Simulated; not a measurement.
# Sc2Ce2Si2, r2SCAN: a self-consistent calculation at fixed positions

Program: an electronic-structure code (development build), plane waves with its own PAW datasets. The cell matches entry 9008356 of the Crystallography Open Database, at 0.996 times its volume per atom.

## Input

Lengths are in Å, energies in eV and positions fractional. Keys for the starting density, mixing and convergence are left out.

```yaml
crystal:
  lattice:
    - [0.0, 4.289101, 0.0]
    - [4.289101, 0.0, 0.0]
    - [2.144551, 2.144551, -7.879164]
  atoms:
    - { symbol: Sc, position: [0.5, 0.0, 0.0] }
    - { symbol: Sc, position: [0.0, 0.5, 0.0] }
    - { symbol: Ce, position: [0.326, 0.326, 0.348] }
    - { symbol: Ce, position: [0.674, 0.674, 0.652] }
    - { symbol: Si, position: [0.124, 0.124, 0.752] }
    - { symbol: Si, position: [0.876, 0.876, 0.248] }
kpoints:
  mp_grid: { grid: [4, 4, 3], shift: [0.5, 0.5, 0.5] }
magnetization:
  spin_polarized: false
scf:
  occupations: { method: fermi_dirac }
  lower_state_search: standard
hamiltonian:
  pseudopotentials: { kind: paw }
  xc: r2scan
basis:
  ecutwfc: 500
```

## Result

- Free energy: -18742.2196 eV per cell, -3123.7033 eV per atom (its zero depends on the PAW datasets)
- Energy extrapolated to zero smearing: -18741.9512 eV per cell
- Valence electrons: 54
- k-points at the start of the run: 16
- Spin: not polarised

Electrons near each atom are the smooth valence density's integral over a sphere (radii in Å: Sc 1.40, Ce 1.40, Si 1.40). The spheres may overlap, only waves up to 11 Å⁻¹ are summed, and the values aren't ionic charges.

| Atom | Electrons |
|---|---|
| Sc 1 | 9.55 |
| Sc 2 | 9.55 |
| Ce 3 | 9.27 |
| Ce 4 | 9.27 |
| Si 5 | 3.35 |
| Si 6 | 3.35 |

Long-wave Fourier components of the smooth valence density, as its integral over the cell times exp(-iG·r), in electrons:

| h k l | d, Å | Re | Im |
|---|---|---|---|
| 0 0 1 | 7.879 | 8.19 | 0.00 |
| 0 1 0 | 4.138 | -3.37 | 0.00 |
| 0 1 1 | 4.138 | -3.37 | 0.00 |
| 1 0 0 | 4.138 | -3.37 | 0.00 |
| 1 0 1 | 4.138 | -3.37 | 0.00 |
| 0 0 2 | 3.940 | 6.90 | 0.00 |
| 0 1 -1 | 3.322 | 8.38 | 0.00 |
| 1 0 -1 | 3.322 | 8.38 | 0.00 |
| 0 1 2 | 3.322 | 8.38 | 0.00 |
| 1 0 2 | 3.322 | 8.38 | 0.00 |
| 1 1 1 | 3.033 | -1.17 | 0.00 |
| 1 -1 0 | 3.033 | -1.17 | 0.00 |
| 1 1 0 | 2.830 | -16.5 | 0.00 |
| 1 1 2 | 2.830 | -16.5 | 0.00 |

This state isn't known to be the ground state.
